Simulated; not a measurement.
# LaSb, r2SCAN: a self-consistent calculation at fixed positions

Program: an electronic-structure code (development build), plane waves with its own PAW datasets. The cell is a crystal's, with a point defect. It was generated, and needn't be a real material.

## Input

Lengths are in Å, energies in eV and positions fractional. Keys for the starting density, mixing and convergence are left out.

```yaml
crystal:
  lattice:
    - [0.043604, 3.248031, 3.221744]
    - [3.168516, 0.07571, 3.189638]
    - [3.165989, 3.213398, 0.078237]
  atoms:
    - { symbol: La, position: [0.000602, 0.932675, 0.047925] }
    - { symbol: Sb, position: [0.56612, 0.530245, 0.448101] }
kpoints:
  mp_grid: { grid: [5, 5, 5], shift: [0.5, 0.0, 0.0] }
magnetization:
  spin_polarized: false
scf:
  occupations: { method: gaussian, width: 0.0722 }
  lower_state_search: "off"
hamiltonian:
  pseudopotentials: { kind: paw }
  xc: r2scan
basis:
  ecutwfc: 500
```

## Result

- Free energy: -12765.7647 eV per cell, -6382.8824 eV per atom (its zero depends on the PAW datasets)
- Energy extrapolated to zero smearing: -12765.7647 eV per cell
- Valence electrons: 26
- k-points at the start of the run: 63
- Spin: not polarised

Electrons near each atom are the smooth valence density's integral over a sphere (radii in Å: La 1.40, Sb 1.40). The spheres may overlap, only waves up to 11 Å⁻¹ are summed, and the values aren't ionic charges.

| Atom | Electrons |
|---|---|
| La 1 | 8.30 |
| Sb 2 | 13.46 |

Long-wave Fourier components of the smooth valence density, as its integral over the cell times exp(-iG·r), in electrons:

| h k l | d, Å | Re | Im |
|---|---|---|---|
| 1 1 1 | 3.734 | -4.73 | 3.56 |
| 1 0 0 | 3.666 | -4.20 | 4.20 |
| 0 1 0 | 3.618 | -5.36 | 4.13 |
| 0 0 1 | 3.614 | -4.78 | -4.88 |
| 1 0 1 | 3.191 | 13.6 | -2.16 |
| 1 1 0 | 3.165 | 11.5 | -3.62 |
| 0 1 1 | 3.145 | 13.5 | 1.79 |
| 2 1 1 | 2.287 | 7.35 | -4.09 |
| 1 1 2 | 2.254 | 8.77 | -0.08 |
| 1 2 1 | 2.247 | 7.68 | -1.93 |
| 1 -1 0 | 2.226 | 8.29 | -2.33 |
| 1 0 -1 | 2.215 | 6.71 | -3.82 |
| 0 1 -1 | 2.209 | 7.15 | -1.89 |
| 2 1 2 | 1.948 | -3.91 | 1.79 |

This state isn't known to be the ground state.
